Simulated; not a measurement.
# Na2Eu2As2S8, LDA +U: a self-consistent calculation at fixed positions

Program: an electronic-structure code (development build), plane waves with its own PAW datasets. The cell is a slab in vacuum. It was generated, and needn't be a real material.

## Input

Lengths are in Å, energies in eV and positions fractional. Keys for the starting density, mixing and convergence are left out.

```yaml
crystal:
  lattice:
    - [6.272074, 0.0, 0.0]
    - [0.663575, 10.091332, 0.0]
    - [0.0, 0.0, 13.526738]
  atoms:
    - { symbol: Na, position: [0.321957, 0.740494, 0.11468] }
    - { symbol: Na, position: [0.44438, 0.236643, 0.382868] }
    - { symbol: Eu, position: [0.866847, 0.489491, 0.214422] }
    - { symbol: Eu, position: [0.878547, 0.993377, 0.206186] }
    - { symbol: As, position: [0.23471, 0.262634, 0.099677] }
    - { symbol: As, position: [0.492521, 0.742429, 0.353146] }
    - { symbol: S, position: [0.150604, 0.428316, 0.035684] }
    - { symbol: S, position: [0.370852, 0.568101, 0.26879] }
    - { symbol: S, position: [0.128905, 0.074822, 0.037721] }
    - { symbol: S, position: [0.384991, 0.917934, 0.273956] }
    - { symbol: S, position: [0.608756, 0.239991, 0.141708] }
    - { symbol: S, position: [0.786408, 0.735801, 0.084018] }
    - { symbol: S, position: [0.84328, 0.731232, 0.326079] }
    - { symbol: S, position: [0.100867, 0.248786, 0.2661] }
kpoints:
  mp_grid: { grid: [3, 2, 1], shift: [0.0, 0.0, 0.0] }
magnetization:
  spin_polarized: true
scf:
  occupations: { method: fermi_dirac }
hamiltonian:
  pseudopotentials: { kind: paw }
  xc: lda
  hubbard:
    projectors: all-electron-ortho-atomic
    sites: [{ species: Eu, l: f, u_eff: 2.61 }]
basis:
  ecutwfc: 420
```

## Result

- Free energy: -36575.0399 eV per cell, -2612.5029 eV per atom (its zero depends on the PAW datasets)
- Energy extrapolated to zero smearing: -36574.9178 eV per cell
- Valence electrons: 130
- k-points at the start of the run: 4
- Spin: collinear
- Total spin moment of the cell: about 13.1 μB

Electrons near each atom are the smooth valence density's integral over a sphere (radii in Å: Na 1.40, Eu 1.40, As 1.40, S 1.32). The spheres may overlap, only waves up to 11 Å⁻¹ are summed, and the values aren't ionic charges. The spin moments are the program's own, from other spheres that don't overlap.

| Atom | Electrons | Spin moment, μB |
|---|---|---|
| Na 1 | 8.22 | 0.00 |
| Na 2 | 8.14 | 0.00 |
| Eu 3 | 14.71 | 6.64 |
| Eu 4 | 14.68 | 6.70 |
| As 5 | 14.58 | 0.00 |
| As 6 | 14.30 | 0.00 |
| S 7 | 5.57 | -0.01 |
| S 8 | 5.24 | -0.01 |
| S 9 | 5.23 | -0.02 |
| S 10 | 5.33 | -0.01 |
| S 11 | 5.14 | -0.03 |
| S 12 | 5.03 | -0.24 |
| S 13 | 5.26 | -0.06 |
| S 14 | 5.27 | -0.03 |

Long-wave Fourier components of the smooth valence density, as its integral over the cell times exp(-iG·r), in electrons:

| h k l | d, Å | Re | Im |
|---|---|---|---|
| 0 0 1 | 13.527 | 26.6 | -96.0 |
| 0 1 0 | 10.091 | -2.62 | -0.01 |
| 0 1 1 | 8.088 | 3.64 | -11.6 |
| 0 1 -1 | 8.088 | -4.88 | -15.5 |
| 0 0 2 | 6.763 | -30.9 | -20.0 |
| 1 0 0 | 6.259 | 0.12 | -8.66 |
| 1 0 1 | 5.680 | 22.1 | -10.3 |
| 1 0 -1 | 5.680 | 18.6 | -9.97 |
| 0 1 2 | 5.618 | -14.9 | -9.42 |
| 0 1 -2 | 5.618 | 16.4 | -9.40 |
| 1 1 0 | 5.482 | -15.7 | -12.2 |
| 1 -1 0 | 5.169 | 16.3 | 13.1 |
| 1 1 1 | 5.081 | -15.6 | 8.43 |
| 1 1 -1 | 5.081 | 4.71 | -6.49 |

This state isn't known to be the ground state.
